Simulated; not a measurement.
# Ga8Hf4, LDA with spin-orbit coupling: a self-consistent calculation at fixed positions

Program: an electronic-structure code (development build), plane waves with its own PAW datasets. The cell matches entry 1522868 of the Crystallography Open Database, at 0.993 times its volume per atom.

## Input

Lengths are in Å, energies in eV and positions fractional. Keys for the starting density, mixing and convergence are left out.

```yaml
crystal:
  lattice:
    - [0.0, 4.036606, 0.0]
    - [4.036606, 0.0, 0.0]
    - [2.018303, 2.018303, -12.693459]
  atoms:
    - { symbol: Ga, position: [0.25, 0.25, 0.5] }
    - { symbol: Ga, position: [0.0, 0.5, 0.0] }
    - { symbol: Ga, position: [0.5, 0.0, 0.0] }
    - { symbol: Ga, position: [0.75, 0.75, 0.5] }
    - { symbol: Ga, position: [0.414, 0.414, 0.172] }
    - { symbol: Ga, position: [0.164, 0.664, 0.672] }
    - { symbol: Ga, position: [0.336, 0.836, 0.328] }
    - { symbol: Ga, position: [0.586, 0.586, 0.828] }
    - { symbol: Hf, position: [0.074, 0.074, 0.852] }
    - { symbol: Hf, position: [0.824, 0.324, 0.352] }
    - { symbol: Hf, position: [0.676, 0.176, 0.648] }
    - { symbol: Hf, position: [0.926, 0.926, 0.148] }
kpoints:
  mp_grid: { grid: [5, 5, 2], shift: [0.5, 0.5, 0.0] }
magnetization:
  noncollinear: true
  spin_orbit: true
scf:
  occupations: { method: fermi_dirac }
hamiltonian:
  pseudopotentials: { kind: paw_fr }
  xc: lda
basis:
  ecutwfc: 420
```

## Result

- Free energy: -91641.2765 eV per cell, -7636.7730 eV per atom (its zero depends on the PAW datasets)
- Energy extrapolated to zero smearing: -91641.2107 eV per cell
- Valence electrons: 208
- k-points at the start of the run: 18
- Spin: spinor wavefunctions, with every site's spin moment under 0.01 μB

Electrons near each atom are the smooth valence density's integral over a sphere (radii in Å: Ga 1.40, Hf 1.40). The spheres may overlap, only waves up to 11 Å⁻¹ are summed, and the values aren't ionic charges.

| Atom | Electrons |
|---|---|
| Ga 1 | 12.20 |
| Ga 2 | 12.20 |
| Ga 3 | 12.20 |
| Ga 4 | 12.20 |
| Ga 5 | 12.15 |
| Ga 6 | 12.15 |
| Ga 7 | 12.15 |
| Ga 8 | 12.15 |
| Hf 9 | 24.05 |
| Hf 10 | 24.05 |
| Hf 11 | 24.05 |
| Hf 12 | 24.05 |

Long-wave Fourier components of the smooth valence density, as its integral over the cell times exp(-iG·r), in electrons:

| h k l | d, Å | Re | Im |
|---|---|---|---|
| 0 0 2 | 6.347 | -5.80 | 0.00 |
| 0 1 0 | 3.986 | 18.6 | -18.6 |
| 0 1 1 | 3.986 | 18.6 | 18.6 |
| 1 0 0 | 3.986 | 18.6 | 18.6 |
| 1 0 1 | 3.986 | 18.6 | -18.6 |
| 0 1 2 | 3.643 | 7.86 | -7.86 |
| 0 1 -1 | 3.643 | 7.86 | 7.86 |
| 1 0 2 | 3.643 | 7.86 | 7.86 |
| 1 0 -1 | 3.643 | 7.86 | -7.86 |
| 0 0 4 | 3.173 | -37.2 | 0.00 |
| 0 1 3 | 3.160 | -7.59 | -7.59 |
| 0 1 -2 | 3.160 | -7.59 | 7.59 |
| 1 0 3 | 3.160 | -7.59 | 7.59 |
| 1 0 -2 | 3.160 | -7.59 | -7.59 |

This state isn't known to be the ground state.
